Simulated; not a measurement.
# FeF6Li2, PBE +U: a self-consistent calculation at fixed positions

Program: an electronic-structure code (development build), plane waves with its own PAW datasets. The cell is a known structure type with other elements put in, at an estimated volume. It was generated, and needn't be a real material.

## Input

Lengths are in Å, energies in eV and positions fractional. Keys for the starting density, mixing and convergence are left out.

```yaml
crystal:
  lattice:
    - [2.46888802, 4.27623969, 0.0]
    - [-2.46888802, 4.27623969, 0.0]
    - [0.0, 0.0, 4.59336409]
  atoms:
    - { symbol: Fe, position: [0.0, 0.0, 0.0] }
    - { symbol: F, position: [0.329, 0.671, 0.259] }
    - { symbol: F, position: [0.0, 0.329, 0.259] }
    - { symbol: F, position: [0.671, 0.0, 0.259] }
    - { symbol: F, position: [0.0, 0.671, 0.741] }
    - { symbol: F, position: [0.671, 0.329, 0.741] }
    - { symbol: F, position: [0.329, 0.0, 0.741] }
    - { symbol: Li, position: [0.3333, 0.3334, 0.5] }
    - { symbol: Li, position: [0.6667, 0.6666, 0.5] }
kpoints:
  mp_grid: { grid: [4, 4, 4], shift: [0.0, 0.0, 0.0] }
magnetization:
  spin_polarized: true
scf:
  occupations: { method: fermi_dirac }
hamiltonian:
  pseudopotentials: { kind: paw }
  xc: pbe
  hubbard:
    projectors: all-electron-ortho-atomic
    sites:
      - { species: Fe, l: d, u_eff: 1.24 }
      - { species: F, l: p, u_eff: 0.0 }
    v: [{ species: [Fe, F], l: [d, p], v: 0.52, r_cut: 2.416 }]
basis:
  ecutwfc: 420
```

## Result

- Free energy: -9743.8029 eV per cell, -1082.6448 eV per atom (its zero depends on the PAW datasets)
- Energy extrapolated to zero smearing: -9743.7441 eV per cell
- Valence electrons: 64
- k-points at the start of the run: 24
- Spin: collinear
- Total spin moment of the cell: about 4.0 μB

Electrons near each atom are the smooth valence density's integral over a sphere (radii in Å: Fe 1.40, F 0.96, Li 1.40). The spheres may overlap, only waves up to 11 Å⁻¹ are summed, and the values aren't ionic charges. The spin moments are the program's own, from other spheres that don't overlap.

| Atom | Electrons | Spin moment, μB |
|---|---|---|
| Fe 1 | 15.38 | 3.39 |
| F 2 | 6.65 | 0.06 |
| F 3 | 6.65 | 0.06 |
| F 4 | 6.65 | 0.06 |
| F 5 | 6.65 | 0.06 |
| F 6 | 6.65 | 0.06 |
| F 7 | 6.65 | 0.06 |
| Li 8 | 3.61 | 0.00 |
| Li 9 | 3.61 | 0.00 |

Long-wave Fourier components of the smooth valence density, as its integral over the cell times exp(-iG·r), in electrons:

| h k l | d, Å | Re | Im |
|---|---|---|---|
| 0 0 1 | 4.593 | 6.54 | 0.00 |
| 1 0 0 | 4.276 | 11.2 | 0.00 |
| 1 1 0 | 4.276 | 11.2 | 0.00 |
| 0 1 0 | 4.276 | 11.2 | 0.00 |
| 1 1 1 | 3.130 | 13.1 | 0.00 |
| 1 1 -1 | 3.130 | 13.1 | 0.00 |
| 1 0 1 | 3.130 | 13.1 | 0.00 |
| 1 0 -1 | 3.130 | 13.1 | 0.00 |
| 0 1 1 | 3.130 | 13.1 | 0.00 |
| 0 1 -1 | 3.130 | 13.1 | 0.00 |
| 2 1 0 | 2.469 | -1.22 | 0.00 |
| 1 2 0 | 2.469 | -1.22 | 0.00 |
| 1 -1 0 | 2.469 | -1.22 | 0.00 |
| 0 0 2 | 2.297 | -14.5 | 0.00 |

This state isn't known to be the ground state.
